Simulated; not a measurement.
# O2ErZr, r2SCAN: a self-consistent calculation at fixed positions

Program: an electronic-structure code (development build), plane waves with its own PAW datasets. The cell is a known structure type with other elements put in, at an estimated volume. It was generated, and needn't be a real material.

## Input

Lengths are in Å, energies in eV and positions fractional. Keys for the starting density, mixing and convergence are left out.

```yaml
crystal:
  lattice:
    - [3.077179, 0.0, 0.0]
    - [-1.53859, 2.664918, 0.0]
    - [-1.53859, 0.888306, 5.767856]
  atoms:
    - { symbol: O, position: [0.223, 0.777, 0.669] }
    - { symbol: O, position: [0.777, 0.223, 0.331] }
    - { symbol: Er, position: [0.5, 0.5, 0.5] }
    - { symbol: Zr, position: [0.0, 0.0, 0.0] }
kpoints:
  mp_grid: { grid: [7, 7, 3], shift: [0.5, 0.5, 0.5] }
magnetization:
  spin_polarized: false
scf:
  occupations: { method: fermi_dirac, width: 0.0571 }
  lower_state_search: standard
hamiltonian:
  pseudopotentials: { kind: paw }
  xc: r2scan
basis:
  ecutwfc: 500
```

## Result

- Free energy: -17431.8385 eV per cell, -4357.9596 eV per atom (its zero depends on the PAW datasets)
- Energy extrapolated to zero smearing: -17431.8054 eV per cell
- Valence electrons: 46
- k-points at the start of the run: 44
- Spin: not polarised

Electrons near each atom are the smooth valence density's integral over a sphere (radii in Å: O 0.95, Er 1.40, Zr 1.40). The spheres may overlap, only waves up to 11 Å⁻¹ are summed, and the values aren't ionic charges.

| Atom | Electrons |
|---|---|
| O 1 | 5.90 |
| O 2 | 5.90 |
| Er 3 | 21.37 |
| Zr 4 | 10.09 |

Long-wave Fourier components of the smooth valence density, as its integral over the cell times exp(-iG·r), in electrons:

| h k l | d, Å | Re | Im |
|---|---|---|---|
| 0 0 1 | 5.768 | -15.0 | 0.00 |
| 0 0 2 | 2.884 | 15.6 | 0.00 |
| 1 0 0 | 2.634 | -7.05 | 0.00 |
| 0 1 0 | 2.634 | -7.05 | 0.00 |
| 1 -1 -1 | 2.634 | -7.06 | 0.00 |
| 0 1 1 | 2.547 | 10.1 | 0.00 |
| 1 0 -1 | 2.547 | 10.1 | 0.00 |
| 1 -1 0 | 2.547 | 10.1 | 0.00 |
| 1 0 1 | 2.269 | 21.2 | 0.00 |
| 0 1 -1 | 2.269 | 21.2 | 0.00 |
| 1 -1 -2 | 2.269 | 21.2 | 0.00 |
| 0 1 2 | 2.111 | -2.31 | 0.00 |
| 1 0 -2 | 2.111 | -2.31 | 0.00 |
| 1 -1 1 | 2.111 | -2.32 | 0.00 |

This state isn't known to be the ground state.
